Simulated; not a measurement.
# K2GeAlF6, a composed functional: a self-consistent calculation at fixed positions

Program: an electronic-structure code (development build), plane waves with its own PAW datasets. The cell is a crystal's, with a point defect. It was generated, and needn't be a real material.

## Input

Lengths are in Å, energies in eV and positions fractional. Keys for the starting density, mixing and convergence are left out.

```yaml
crystal:
  lattice:
    - [0.000248, 4.159096, 3.961802]
    - [4.233865, 0.050781, 3.911269]
    - [4.141141, 4.015839, 0.143505]
  atoms:
    - { symbol: K, position: [0.255725, 0.25328, 0.24484] }
    - { symbol: K, position: [0.747408, 0.763369, 0.735667] }
    - { symbol: Ge, position: [0.50479, 0.496096, 0.502304] }
    - { symbol: Al, position: [0.999551, 0.002346, 0.99292] }
    - { symbol: F, position: [0.777474, 0.216243, 0.232894] }
    - { symbol: F, position: [0.232412, 0.769876, 0.236031] }
    - { symbol: F, position: [0.222502, 0.769271, 0.781254] }
    - { symbol: F, position: [0.770348, 0.222727, 0.782081] }
    - { symbol: F, position: [0.222276, 0.225318, 0.775093] }
    - { symbol: F, position: [0.777506, 0.770723, 0.213753] }
kpoints:
  mp_grid: { grid: [4, 4, 4], shift: [0.5, 0.0, 0.5] }
magnetization:
  spin_polarized: false
scf:
  occupations: { method: cold, width: 0.066 }
  lower_state_search: "off"
hamiltonian:
  pseudopotentials: { kind: paw }
  xc: { exchange: r2scan, correlation: pbe }
total_charge: 2
basis:
  ecutwfc: 500
```

## Result

- Free energy: -12810.0300 eV per cell, -1281.0030 eV per atom (its zero depends on the PAW datasets)
- Energy extrapolated to zero smearing: -12810.0291 eV per cell
- Valence electrons: 75
- k-points at the start of the run: 32
- Spin: not polarised

Electrons near each atom are the smooth valence density's integral over a sphere (radii in Å: K 1.40, Ge 1.40, Al 1.40, F 0.96). The spheres may overlap, only waves up to 11 Å⁻¹ are summed, and the values aren't ionic charges.

| Atom | Electrons |
|---|---|
| K 1 | 7.81 |
| K 2 | 7.81 |
| Ge 3 | 12.11 |
| Al 4 | 4.30 |
| F 5 | 6.72 |
| F 6 | 6.71 |
| F 7 | 6.73 |
| F 8 | 6.75 |
| F 9 | 6.78 |
| F 10 | 6.77 |

Long-wave Fourier components of the smooth valence density, as its integral over the cell times exp(-iG·r), in electrons:

| h k l | d, Å | Re | Im |
|---|---|---|---|
| 1 1 1 | 4.735 | -4.78 | 0.27 |
| 1 0 0 | 4.729 | -4.43 | 0.33 |
| 0 1 0 | 4.644 | -3.74 | -0.15 |
| 0 0 1 | 4.507 | -4.15 | 0.08 |
| 0 1 1 | 4.186 | 11.9 | 0.18 |
| 1 0 1 | 4.058 | 11.7 | -0.39 |
| 1 1 0 | 3.861 | 11.8 | 1.27 |
| 1 -1 0 | 2.948 | 9.60 | 0.61 |
| 1 1 2 | 2.880 | 9.22 | 2.68 |
| 1 2 1 | 2.872 | 9.29 | -1.79 |
| 2 1 1 | 2.869 | 9.14 | -0.50 |
| 1 0 -1 | 2.804 | 9.40 | -0.43 |
| 0 1 -1 | 2.730 | 8.88 | -0.37 |
| 0 2 1 | 2.518 | -11.0 | -0.48 |

This state isn't known to be the ground state.
